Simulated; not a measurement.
# P4Pd4Sr2, a composed functional: a self-consistent calculation at fixed positions

Program: an electronic-structure code (development build), plane waves with its own PAW datasets. The cell is strained, with displaced atoms. It was generated, and needn't be a real material.

## Input

Lengths are in Å, energies in eV and positions fractional. Keys for the starting density, mixing and convergence are left out.

```yaml
crystal:
  lattice:
    - [-2.06913, 6.21485, 4.831844]
    - [4.260467, 0.017538, 0.030367]
    - [2.104207, 2.138753, -4.904425]
  atoms:
    - { symbol: P, position: [0.194952, 0.387011, 0.426627] }
    - { symbol: P, position: [0.69417, 0.376014, 0.918057] }
    - { symbol: P, position: [0.310102, 0.613074, 0.085283] }
    - { symbol: P, position: [0.797075, 0.623988, 0.578101] }
    - { symbol: Pd, position: [0.370094, 0.262915, 0.878483] }
    - { symbol: Pd, position: [0.876798, 0.255017, 0.37875] }
    - { symbol: Pd, position: [0.126291, 0.756742, 0.625246] }
    - { symbol: Pd, position: [0.626165, 0.732684, 0.121017] }
    - { symbol: Sr, position: [0.994444, 0.996706, 0.998437] }
    - { symbol: Sr, position: [0.505628, 0.005778, 0.502676] }
kpoints:
  mp_grid: { grid: [3, 5, 4], shift: [0.5, 0.0, 0.0] }
magnetization:
  spin_polarized: false
scf:
  occupations: { method: fermi_dirac }
  lower_state_search: "off"
hamiltonian:
  pseudopotentials: { kind: paw }
  xc: { exchange: { pbe: 0.52, b88: 0.48 }, correlation: pbe }
basis:
  ecutwfc: 420
```

## Result

- Free energy: -38063.4488 eV per cell, -3806.3449 eV per atom (its zero depends on the PAW datasets)
- Energy extrapolated to zero smearing: -38063.3844 eV per cell
- Valence electrons: 112
- k-points at the start of the run: 31
- Spin: not polarised

Electrons near each atom are the smooth valence density's integral over a sphere (radii in Å: P 1.39, Pd 1.40, Sr 1.40). The spheres may overlap, only waves up to 11 Å⁻¹ are summed, and the values aren't ionic charges.

| Atom | Electrons |
|---|---|
| P 1 | 4.82 |
| P 2 | 4.85 |
| P 3 | 4.81 |
| P 4 | 4.84 |
| Pd 5 | 17.46 |
| Pd 6 | 17.44 |
| Pd 7 | 17.42 |
| Pd 8 | 17.47 |
| Sr 9 | 8.14 |
| Sr 10 | 8.16 |

Long-wave Fourier components of the smooth valence density, as its integral over the cell times exp(-iG·r), in electrons:

| h k l | d, Å | Re | Im |
|---|---|---|---|
| 1 0 0 | 7.637 | 0.14 | 0.21 |
| 0 0 1 | 5.190 | 0.09 | 0.54 |
| 1 0 -1 | 4.901 | -44.0 | -0.31 |
| 0 1 0 | 3.928 | 1.60 | -0.13 |
| 1 -1 -1 | 3.887 | 7.45 | -0.03 |
| 1 0 1 | 3.866 | 3.50 | 0.02 |
| 2 0 0 | 3.818 | 2.70 | -0.14 |
| 0 1 1 | 3.735 | -2.02 | 1.56 |
| 1 -1 0 | 3.728 | 2.38 | -0.28 |
| 2 0 -1 | 3.526 | -1.02 | 1.53 |
| 1 1 0 | 3.297 | 1.55 | -0.48 |
| 2 -1 -1 | 3.244 | -2.40 | 0.11 |
| 1 1 1 | 2.995 | -30.3 | 0.60 |
| 2 -1 0 | 2.970 | -30.2 | -0.48 |

This state isn't known to be the ground state.
